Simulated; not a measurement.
# Sn8Ni8Co8, r2SCAN: a self-consistent calculation at fixed positions

Program: an electronic-structure code (development build), plane waves with its own PAW datasets. The cell is strained, with displaced atoms. It was generated, and needn't be a real material.

## Input

Lengths are in Å, energies in eV and positions fractional. Keys for the starting density, mixing and convergence are left out.

```yaml
crystal:
  lattice:
    - [3.972408, 7.244803, 0.339171]
    - [-4.069045, 7.300597, 0.069294]
    - [0.170573, 0.149052, 5.17238]
  atoms:
    - { symbol: Sn, position: [0.16367, 0.172693, 0.254075] }
    - { symbol: Sn, position: [0.178757, 0.657053, 0.248148] }
    - { symbol: Sn, position: [0.658842, 0.175414, 0.256033] }
    - { symbol: Sn, position: [0.668481, 0.669283, 0.251901] }
    - { symbol: Sn, position: [0.32677, 0.342745, 0.753009] }
    - { symbol: Sn, position: [0.326005, 0.833113, 0.750802] }
    - { symbol: Sn, position: [0.844035, 0.333135, 0.752462] }
    - { symbol: Sn, position: [0.825929, 0.833871, 0.727693] }
    - { symbol: Ni, position: [0.173641, 0.164495, 0.751207] }
    - { symbol: Ni, position: [0.173845, 0.65856, 0.756722] }
    - { symbol: Ni, position: [0.672671, 0.167793, 0.752101] }
    - { symbol: Ni, position: [0.664365, 0.678429, 0.727053] }
    - { symbol: Ni, position: [0.324183, 0.338816, 0.252814] }
    - { symbol: Ni, position: [0.332845, 0.825117, 0.23909] }
    - { symbol: Ni, position: [0.843407, 0.3358, 0.244994] }
    - { symbol: Ni, position: [0.82126, 0.844101, 0.26011] }
    - { symbol: Co, position: [0.992051, 0.014827, 0.02034] }
    - { symbol: Co, position: [0.010801, 0.501652, 0.011228] }
    - { symbol: Co, position: [0.504862, 0.001612, 0.986122] }
    - { symbol: Co, position: [0.503378, 0.490757, 0.008075] }
    - { symbol: Co, position: [0.991482, 0.005327, 0.493649] }
    - { symbol: Co, position: [0.999329, 0.514229, 0.482851] }
    - { symbol: Co, position: [0.505746, 0.992232, 0.503431] }
    - { symbol: Co, position: [0.507959, 0.49582, 0.501378] }
kpoints:
  mp_grid: { grid: [3, 3, 4], shift: [0.0, 0.0, 0.5] }
magnetization:
  spin_polarized: false
scf:
  occupations: { method: fermi_dirac, width: 0.0307 }
  lower_state_search: "off"
hamiltonian:
  pseudopotentials: { kind: paw }
  xc: r2scan
basis:
  ecutwfc: 500
```

## Result

- Free energy: -136117.8150 eV per cell, -5671.5756 eV per atom (its zero depends on the PAW datasets)
- Energy extrapolated to zero smearing: -136117.7806 eV per cell
- Valence electrons: 392
- k-points at the start of the run: 18
- Spin: not polarised

Electrons near each atom are the smooth valence density's integral over a sphere (radii in Å: Sn 1.40, Ni 1.38, Co 1.39). The spheres may overlap, only waves up to 11 Å⁻¹ are summed, and the values aren't ionic charges.

| Atom | Electrons |
|---|---|
| Sn 1 | 12.81 |
| Sn 2 | 12.85 |
| Sn 3 | 12.83 |
| Sn 4 | 12.80 |
| Sn 5 | 12.83 |
| Sn 6 | 12.74 |
| Sn 7 | 12.75 |
| Sn 8 | 12.85 |
| Ni 9 | 18.26 |
| Ni 10 | 18.27 |
| Ni 11 | 18.20 |
| Ni 12 | 18.28 |
| Ni 13 | 18.37 |
| Ni 14 | 18.19 |
| Ni 15 | 18.33 |
| Ni 16 | 18.25 |
| Co 17 | 16.89 |
| Co 18 | 16.99 |
| Co 19 | 16.90 |
| Co 20 | 16.97 |
| Co 21 | 16.87 |
| Co 22 | 16.99 |
| Co 23 | 16.96 |
| Co 24 | 16.92 |

Long-wave Fourier components of the smooth valence density, as its integral over the cell times exp(-iG·r), in electrons:

| h k l | d, Å | Re | Im |
|---|---|---|---|
| 1 1 0 | 7.263 | -2.27 | 2.87 |
| 0 1 0 | 7.075 | -2.13 | -1.20 |
| 1 0 0 | 6.978 | -0.22 | 0.59 |
| 0 0 1 | 5.157 | -3.00 | -4.46 |
| 1 0 1 | 4.329 | 0.72 | -12.6 |
| 1 1 1 | 4.324 | 3.44 | -2.40 |
| 0 1 -1 | 4.231 | 0.00 | -10.1 |
| 1 2 0 | 4.177 | -0.44 | -8.18 |
| 2 1 0 | 4.116 | 0.04 | -2.89 |
| 0 1 1 | 4.107 | -1.68 | -1.99 |
| 1 1 -1 | 4.095 | 4.07 | 1.56 |
| 1 -1 0 | 4.014 | -0.24 | 12.3 |
| 1 0 -1 | 3.987 | -0.09 | -1.19 |
| 2 2 0 | 3.631 | 17.9 | -2.97 |

This state isn't known to be the ground state.
